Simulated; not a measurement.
# Cr2Ga2O8, a composed functional: a self-consistent calculation at fixed positions

Program: an electronic-structure code (development build), plane waves with its own PAW datasets. The cell is a known structure type with other elements put in, at an estimated volume. It was generated, and needn't be a real material.

## Input

Lengths are in Å, energies in eV and positions fractional. Keys for the starting density, mixing and convergence are left out.

```yaml
crystal:
  lattice:
    - [0.0, 4.75602051, 0.0]
    - [4.75602051, 0.0, 0.0]
    - [2.37800975, 2.37800975, -5.28778619]
  atoms:
    - { symbol: Cr, position: [0.5, 0.5, 0.0] }
    - { symbol: Cr, position: [0.25, 0.75, 0.5] }
    - { symbol: Ga, position: [0.0, 0.0, 0.0] }
    - { symbol: Ga, position: [0.75, 0.25, 0.5] }
    - { symbol: O, position: [0.2333, 0.3355, 0.8456] }
    - { symbol: O, position: [0.0855, 0.1711, 0.3456] }
    - { symbol: O, position: [0.9211, 0.8189, 0.8456] }
    - { symbol: O, position: [0.5689, 0.4833, 0.3456] }
    - { symbol: O, position: [0.5167, 0.9145, 0.6544] }
    - { symbol: O, position: [0.6645, 0.0789, 0.1544] }
    - { symbol: O, position: [0.8289, 0.4311, 0.6544] }
    - { symbol: O, position: [0.1811, 0.7667, 0.1544] }
kpoints:
  mp_grid: { grid: [4, 4, 4], shift: [0.0, 0.0, 0.5] }
magnetization:
  spin_polarized: false
scf:
  occupations: { method: fermi_dirac }
  lower_state_search: "off"
hamiltonian:
  pseudopotentials: { kind: paw }
  xc:
    exchange: { pbe: { weight: 1.0, kappa: 1.281, mu: 0.2588 } }
    correlation: pbesol
basis:
  ecutwfc: 420
```

## Result

- Free energy: -18996.7183 eV per cell, -1583.0599 eV per atom (its zero depends on the PAW datasets)
- Energy extrapolated to zero smearing: -18996.5635 eV per cell
- Valence electrons: 102
- k-points at the start of the run: 12
- Spin: not polarised

Electrons near each atom are the smooth valence density's integral over a sphere (radii in Å: Cr 1.40, Ga 1.40, O 0.95). The spheres may overlap, only waves up to 11 Å⁻¹ are summed, and the values aren't ionic charges.

| Atom | Electrons |
|---|---|
| Cr 1 | 12.98 |
| Cr 2 | 12.98 |
| Ga 3 | 15.67 |
| Ga 4 | 15.67 |
| O 5 | 5.74 |
| O 6 | 5.74 |
| O 7 | 5.74 |
| O 8 | 5.74 |
| O 9 | 5.74 |
| O 10 | 5.74 |
| O 11 | 5.74 |
| O 12 | 5.74 |

Long-wave Fourier components of the smooth valence density, as its integral over the cell times exp(-iG·r), in electrons:

| h k l | d, Å | Re | Im |
|---|---|---|---|
| 0 1 0 | 4.338 | 1.18 | -1.18 |
| 0 1 1 | 4.338 | 1.18 | 1.18 |
| 1 0 0 | 4.338 | 1.18 | 1.18 |
| 1 0 1 | 4.338 | 1.18 | -1.18 |
| 1 1 0 | 2.838 | 34.4 | 0.00 |
| 1 1 2 | 2.838 | 34.4 | 0.00 |
| 1 -1 1 | 2.838 | 34.4 | 0.00 |
| 1 -1 -1 | 2.838 | 34.4 | 0.00 |
| 0 1 2 | 2.832 | 5.62 | -5.62 |
| 0 1 -1 | 2.832 | 5.62 | 5.62 |
| 1 0 2 | 2.832 | 5.62 | 5.62 |
| 1 0 -1 | 2.832 | 5.62 | -5.62 |
| 0 0 2 | 2.644 | 21.9 | 0.00 |
| 0 2 1 | 2.378 | 10.8 | 0.00 |

This state isn't known to be the ground state.
